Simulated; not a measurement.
# Yb2Mn2Ti4, PBE: a self-consistent calculation at fixed positions

Program: an electronic-structure code (development build), plane waves with its own PAW datasets. The cell is a known structure type with other elements put in, at an estimated volume. It was generated, and needn't be a real material.

## Input

Lengths are in Å, energies in eV and positions fractional. Keys for the starting density, mixing and convergence are left out.

```yaml
crystal:
  lattice:
    - [4.14161644, 0.0, 0.0]
    - [2.07080822, -5.06861661, 0.0]
    - [0.0, 0.0, -6.99529581]
  atoms:
    - { symbol: Yb, position: [0.4359, 0.1282, 0.75] }
    - { symbol: Yb, position: [0.5641, 0.8718, 0.25] }
    - { symbol: Mn, position: [0.7144, 0.5712, 0.75] }
    - { symbol: Mn, position: [0.2856, 0.4288, 0.25] }
    - { symbol: Ti, position: [0.151, 0.698, 0.946] }
    - { symbol: Ti, position: [0.849, 0.302, 0.446] }
    - { symbol: Ti, position: [0.849, 0.302, 0.054] }
    - { symbol: Ti, position: [0.151, 0.698, 0.554] }
kpoints:
  mp_grid: { grid: [5, 4, 3], shift: [0.0, 0.5, 0.5] }
magnetization:
  spin_polarized: true
scf:
  occupations: { method: gaussian, width: 0.0456 }
hamiltonian:
  pseudopotentials: { kind: paw }
  xc: pbe
basis:
  ecutwfc: 420
```

## Result

- Free energy: -45385.0869 eV per cell, -5673.1359 eV per atom (its zero depends on the PAW datasets)
- Energy extrapolated to zero smearing: -45385.0802 eV per cell
- Valence electrons: 126
- k-points at the start of the run: 20
- Spin: collinear, with every site's spin moment under 0.01 μB

Electrons near each atom are the smooth valence density's integral over a sphere (radii in Å: Yb 1.40, Mn 1.40, Ti 1.40). The spheres may overlap, only waves up to 11 Å⁻¹ are summed, and the values aren't ionic charges.

| Atom | Electrons |
|---|---|
| Yb 1 | 22.15 |
| Yb 2 | 22.15 |
| Mn 3 | 14.84 |
| Mn 4 | 14.84 |
| Ti 5 | 11.01 |
| Ti 6 | 11.01 |
| Ti 7 | 11.01 |
| Ti 8 | 11.01 |

Long-wave Fourier components of the smooth valence density, as its integral over the cell times exp(-iG·r), in electrons:

| h k l | d, Å | Re | Im |
|---|---|---|---|
| 0 1 0 | 5.069 | -7.91 | 0.00 |
| 0 1 1 | 4.104 | 5.70 | 0.00 |
| 0 1 -1 | 4.104 | -5.70 | 0.00 |
| 1 0 0 | 3.834 | -19.4 | 0.00 |
| 1 1 0 | 3.834 | -19.4 | 0.00 |
| 0 0 2 | 3.498 | -33.3 | 0.00 |
| 1 0 1 | 3.362 | 0.54 | 0.00 |
| 1 0 -1 | 3.362 | -0.54 | 0.00 |
| 1 1 1 | 3.362 | -0.54 | 0.00 |
| 1 1 -1 | 3.362 | 0.54 | 0.00 |
| 0 1 2 | 2.879 | -11.0 | 0.00 |
| 0 1 -2 | 2.879 | -11.0 | 0.00 |
| 1 2 0 | 2.618 | -23.7 | 0.00 |
| 1 -1 0 | 2.618 | -23.7 | 0.00 |

This state isn't known to be the ground state.
